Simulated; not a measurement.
# CrF3Rb, PBE: a self-consistent calculation at fixed positions

Program: an electronic-structure code (development build), plane waves with its own PAW datasets. The cell is a known structure type with other elements put in, at an estimated volume. It was generated, and needn't be a real material.

## Input

Lengths are in Å, energies in eV and positions fractional. Keys for the starting density, mixing and convergence are left out.

```yaml
crystal:
  lattice:
    - [4.17472657, 0.0, 0.0]
    - [0.0, 4.17472657, 0.0]
    - [0.0, 0.0, 4.17472657]
  atoms:
    - { symbol: Cr, position: [0.0, 0.0, 0.0], spin: 4.0 }
    - { symbol: F, position: [0.5, 0.0, 0.0] }
    - { symbol: F, position: [0.0, 0.5, 0.0] }
    - { symbol: F, position: [0.0, 0.0, 0.5] }
    - { symbol: Rb, position: [0.5, 0.5, 0.5] }
kpoints:
  mp_grid: { grid: [4, 4, 4], shift: [0.5, 0.5, 0.5] }
magnetization:
  spin_polarized: true
scf:
  occupations: { method: gaussian, width: 0.0215 }
hamiltonian:
  pseudopotentials: { kind: paw }
  xc: pbe
basis:
  ecutwfc: 420
```

## Result

- Free energy: -9074.1920 eV per cell, -1814.8384 eV per atom (its zero depends on the PAW datasets)
- Energy extrapolated to zero smearing: -9074.1920 eV per cell
- Valence electrons: 44
- k-points at the start of the run: 4
- Spin: collinear
- Total spin moment of the cell: about 4.0 μB

Electrons near each atom are the smooth valence density's integral over a sphere (radii in Å: Cr 1.40, F 0.96, Rb 1.40). The spheres may overlap, only waves up to 11 Å⁻¹ are summed, and the values aren't ionic charges. The spin moments are the program's own, from other spheres that don't overlap.

| Atom | Electrons | Spin moment, μB |
|---|---|---|
| Cr 1 | 13.33 | 3.22 |
| F 2 | 6.72 | 0.03 |
| F 3 | 6.72 | 0.03 |
| F 4 | 6.72 | 0.03 |
| Rb 5 | 7.48 | 0.00 |

Long-wave Fourier components of the smooth valence density, as the integral over the cell of the density times exp(-iG·r), in electrons:

| h k l | d, Å | Re | Im |
|---|---|---|---|
| 0 0 1 | 4.175 | 11.5 | 0.00 |
| 0 1 0 | 4.175 | 11.5 | 0.00 |
| 1 0 0 | 4.175 | 11.5 | 0.00 |
| 0 1 1 | 2.952 | 7.91 | 0.00 |
| 0 1 -1 | 2.952 | 7.91 | 0.00 |
| 1 0 1 | 2.952 | 7.91 | 0.00 |
| 1 0 -1 | 2.952 | 7.91 | 0.00 |
| 1 1 0 | 2.952 | 7.91 | 0.00 |
| 1 -1 0 | 2.952 | 7.91 | 0.00 |
| 1 1 1 | 2.410 | -9.18 | 0.00 |
| 1 1 -1 | 2.410 | -9.18 | 0.00 |
| 1 -1 1 | 2.410 | -9.18 | 0.00 |
| 1 -1 -1 | 2.410 | -9.18 | 0.00 |
| 0 0 2 | 2.087 | 21.7 | 0.00 |

This state isn't known to be the ground state.
